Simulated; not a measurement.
# Li2Mn2O4, revPBE +U with spin-orbit coupling: a self-consistent calculation at fixed positions

Program: an electronic-structure code (development build), plane waves with its own PAW datasets. The cell matches entry 1513880 of the Crystallography Open Database, at 0.976 times its volume per atom.

## Input

Lengths are in Å, energies in eV and positions fractional. Keys for the starting density, mixing and convergence are left out.

```yaml
crystal:
  lattice:
    - [2.78134522, 0.0, 0.0]
    - [0.0, 5.71147851, 0.0]
    - [0.0, 0.0, 4.53902843]
  atoms:
    - { symbol: Li, position: [0.0, 0.5, 0.0] }
    - { symbol: Li, position: [0.5, 0.75, 0.5] }
    - { symbol: Mn, position: [0.0, 0.0, 0.0], spin: 4.5, spin_axis: [0.0, 0.0, 1.0] }
    - { symbol: Mn, position: [0.5, 0.25, 0.5], spin: -4.5, spin_axis: [0.0, 0.0, 1.0] }
    - { symbol: O, position: [0.0, 0.46, 0.5] }
    - { symbol: O, position: [0.5, 0.21, 0.0] }
    - { symbol: O, position: [0.5, 0.79, 0.0] }
    - { symbol: O, position: [0.0, 0.04, 0.5] }
kpoints:
  mp_grid: { grid: [6, 3, 4], shift: [0.0, 0.0, 0.5] }
magnetization:
  noncollinear: true
  spin_orbit: true
scf:
  occupations: { method: fermi_dirac, width: 0.0532 }
hamiltonian:
  pseudopotentials: { kind: paw_fr }
  xc: revpbe
  hubbard:
    projectors: all-electron-ortho-atomic
    sites: [{ species: Mn, l: d, u_eff: 5.45 }]
basis:
  ecutwfc: 420
```

## Result

- Free energy: -10488.9080 eV per cell, -1311.1135 eV per atom (its zero depends on the PAW datasets)
- Energy extrapolated to zero smearing: -10488.9080 eV per cell
- Valence electrons: 60
- k-points at the start of the run: 24
- Spin: spinor wavefunctions
- Total spin moment of the cell: about (0.0, 0.0, 0.0) μB

Electrons near each atom are the smooth valence density's integral over a sphere (radii in Å: Li 1.40, Mn 1.40, O 0.95). The spheres may overlap, only waves up to 11 Å⁻¹ are summed, and the values aren't ionic charges. The spin moments are the program's own, under a smooth weight round each atom that overlaps its neighbours', so an atom can show some of a neighbour's spin and they needn't add up to the total.

| Atom | Electrons | Spin moment (x, y, z), μB |
|---|---|---|
| Li 1 | 3.06 | 0.00, 0.00, -0.01 |
| Li 2 | 3.06 | 0.00, 0.00, 0.01 |
| Mn 3 | 15.84 | 0.00, 0.00, 3.52 |
| Mn 4 | 15.84 | 0.00, 0.00, -3.52 |
| O 5 | 5.82 | 0.00, 0.00, -0.50 |
| O 6 | 5.87 | 0.00, 0.00, 0.31 |
| O 7 | 5.82 | 0.00, 0.00, 0.50 |
| O 8 | 5.87 | 0.00, 0.00, -0.31 |

Eigenvalues of the Hubbard occupation matrices (spin and orbital together):

- Mn 3 3d: 0.07 0.08 0.09 0.13 0.28 0.46 0.98 1.00 1.00 1.00
- Mn 4 3d: 0.07 0.08 0.09 0.13 0.28 0.46 0.98 1.00 1.00 1.00

Long-wave Fourier components of the smooth valence density, as its integral over the cell times exp(-iG·r), in electrons:

| h k l | d, Å | Re | Im |
|---|---|---|---|
| 0 1 0 | 5.712 | 13.4 | -13.4 |
| 0 1 1 | 3.554 | 11.6 | 11.6 |
| 0 1 -1 | 3.554 | 11.6 | 11.6 |
| 1 1 0 | 2.501 | 5.43 | 5.43 |
| 1 -1 0 | 2.501 | 5.43 | -5.43 |
| 0 2 1 | 2.417 | 7.63 | 0.00 |
| 0 2 -1 | 2.417 | 7.63 | 0.00 |
| 1 0 1 | 2.372 | 5.68 | 0.00 |
| 1 0 -1 | 2.372 | 5.68 | 0.00 |
| 0 0 2 | 2.269 | 34.3 | 0.00 |
| 1 1 1 | 2.190 | 4.88 | -4.88 |
| 1 1 -1 | 2.190 | 4.88 | -4.88 |
| 1 -1 1 | 2.190 | 4.88 | 4.88 |
| 1 -1 -1 | 2.190 | 4.88 | 4.88 |

This state isn't known to be the ground state.
